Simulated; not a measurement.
# Co2Ta4, LDA with spin-orbit coupling: a self-consistent calculation at fixed positions

Program: an electronic-structure code (development build), plane waves with its own PAW datasets. The cell is strained, with displaced atoms. It was generated, and needn't be a real material.

## Input

Lengths are in Å, energies in eV and positions fractional. Keys for the starting density, mixing and convergence are left out.

```yaml
crystal:
  lattice:
    - [-0.022778, 0.009652, 5.002176]
    - [3.02587, -3.037603, 2.48113]
    - [3.085627, 3.074582, -2.509166]
  atoms:
    - { symbol: Co, position: [0.230337, 0.03418, 0.012032] }
    - { symbol: Co, position: [0.777832, 0.993466, 0.008242] }
    - { symbol: Ta, position: [0.666978, 0.480901, 0.801099] }
    - { symbol: Ta, position: [0.139104, 0.206387, 0.492621] }
    - { symbol: Ta, position: [0.337112, 0.493871, 0.181945] }
    - { symbol: Ta, position: [0.858509, 0.799829, 0.507974] }
kpoints:
  mp_grid: { grid: [5, 4, 4], shift: [0.5, 0.0, 0.5] }
magnetization:
  noncollinear: true
  spin_orbit: true
scf:
  occupations: { method: fermi_dirac }
hamiltonian:
  pseudopotentials: { kind: paw_fr }
  xc: lda
basis:
  ecutwfc: 420
```

## Result

- Free energy: -48944.1251 eV per cell, -8157.3542 eV per atom (its zero depends on the PAW datasets)
- Energy extrapolated to zero smearing: -48944.0349 eV per cell
- Valence electrons: 86
- k-points at the start of the run: 40
- Spin: spinor wavefunctions, with every site's spin moment under 0.01 μB

Electrons near each atom are the smooth valence density's integral over a sphere (radii in Å: Co 1.39, Ta 1.40). The spheres may overlap, only waves up to 11 Å⁻¹ are summed, and the values aren't ionic charges.

| Atom | Electrons |
|---|---|
| Co 1 | 17.35 |
| Co 2 | 17.29 |
| Ta 3 | 11.35 |
| Ta 4 | 11.40 |
| Ta 5 | 11.36 |
| Ta 6 | 11.34 |

Long-wave Fourier components of the smooth valence density, as its integral over the cell times exp(-iG·r), in electrons:

| h k l | d, Å | Re | Im |
|---|---|---|---|
| 0 0 1 | 4.351 | 17.5 | -1.47 |
| 0 1 0 | 4.299 | 15.9 | -4.08 |
| 1 0 -1 | 3.888 | 4.80 | -0.62 |
| 1 0 0 | 3.881 | 6.39 | 0.08 |
| 1 1 -1 | 3.866 | 1.15 | -0.27 |
| 1 1 0 | 3.853 | 0.39 | 0.66 |
| 0 1 -1 | 3.061 | 16.7 | -0.68 |
| 0 1 1 | 3.055 | 16.1 | -4.29 |
| 2 1 -1 | 2.501 | -1.86 | 1.65 |
| 1 0 -2 | 2.414 | 18.4 | -0.66 |
| 1 1 -2 | 2.410 | -14.5 | 0.42 |
| 1 0 1 | 2.409 | -13.0 | -0.68 |
| 1 1 1 | 2.401 | 14.4 | 1.02 |
| 1 -1 -1 | 2.400 | -8.85 | 1.44 |

This state isn't known to be the ground state.
